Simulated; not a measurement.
# Sb4Zr4Au4, PBE: a self-consistent calculation at fixed positions

Program: an electronic-structure code (development build), plane waves with its own PAW datasets. The cell is a known structure type with other elements put in, then strained and with its atoms displaced. It was generated, and needn't be a real material.

## Input

Lengths are in Å, energies in eV and positions fractional. Keys for the starting density, mixing and convergence are left out.

```yaml
crystal:
  lattice:
    - [7.057578, 0.051212, -0.064435]
    - [0.032235, 4.405783, -0.015942]
    - [-0.074421, -0.029253, 8.055493]
  atoms:
    - { symbol: Sb, position: [0.248276, 0.23423, 0.107698] }
    - { symbol: Sb, position: [0.23513, 0.772532, 0.61437] }
    - { symbol: Sb, position: [0.771586, 0.245964, 0.394947] }
    - { symbol: Sb, position: [0.731344, 0.741305, 0.907119] }
    - { symbol: Zr, position: [0.532056, 0.23651, 0.705608] }
    - { symbol: Zr, position: [0.967783, 0.746133, 0.203332] }
    - { symbol: Zr, position: [0.035066, 0.234258, 0.806961] }
    - { symbol: Zr, position: [0.462436, 0.752898, 0.313114] }
    - { symbol: Au, position: [0.641137, 0.245801, 0.068762] }
    - { symbol: Au, position: [0.832867, 0.747343, 0.58678] }
    - { symbol: Au, position: [0.168947, 0.255595, 0.430472] }
    - { symbol: Au, position: [0.36914, 0.749096, 0.932456] }
kpoints:
  mp_grid: { grid: [3, 4, 3], shift: [0.5, 0.0, 0.5] }
magnetization:
  spin_polarized: false
scf:
  occupations: { method: fermi_dirac }
  lower_state_search: "off"
hamiltonian:
  pseudopotentials: { kind: paw }
  xc: pbe
basis:
  ecutwfc: 420
```

## Result

- Free energy: -95273.5517 eV per cell, -7939.4626 eV per atom (its zero depends on the PAW datasets)
- Energy extrapolated to zero smearing: -95273.4000 eV per cell
- Valence electrons: 184
- k-points at the start of the run: 19
- Spin: not polarised

Electrons near each atom are the smooth valence density's integral over a sphere (radii in Å: Sb 1.40, Zr 1.40, Au 1.40). The spheres may overlap, only waves up to 11 Å⁻¹ are summed, and the values aren't ionic charges.

| Atom | Electrons |
|---|---|
| Sb 1 | 13.36 |
| Sb 2 | 13.36 |
| Sb 3 | 13.30 |
| Sb 4 | 13.46 |
| Zr 5 | 9.96 |
| Zr 6 | 9.98 |
| Zr 7 | 9.97 |
| Zr 8 | 9.93 |
| Au 9 | 18.06 |
| Au 10 | 18.01 |
| Au 11 | 18.05 |
| Au 12 | 18.08 |

Long-wave Fourier components of the smooth valence density, as its integral over the cell times exp(-iG·r), in electrons:

| h k l | d, Å | Re | Im |
|---|---|---|---|
| 0 0 1 | 8.054 | 1.76 | 1.35 |
| 1 0 0 | 7.056 | -3.97 | -0.06 |
| 1 0 -1 | 5.356 | -22.6 | 2.94 |
| 1 0 1 | 5.260 | -26.6 | 0.52 |
| 0 1 0 | 4.405 | 3.47 | 0.00 |
| 0 0 2 | 4.027 | 20.9 | -0.50 |
| 0 1 -1 | 3.877 | 22.1 | -0.61 |
| 0 1 1 | 3.854 | -22.3 | 1.65 |
| 1 1 0 | 3.761 | -3.71 | -4.57 |
| 1 -1 0 | 3.713 | 2.73 | -0.15 |
| 2 0 0 | 3.528 | -31.4 | -1.12 |
| 1 0 -2 | 3.526 | -4.00 | 3.61 |
| 1 0 2 | 3.470 | -4.86 | -1.66 |
| 1 1 -1 | 3.429 | 4.18 | -1.23 |

This state isn't known to be the ground state.
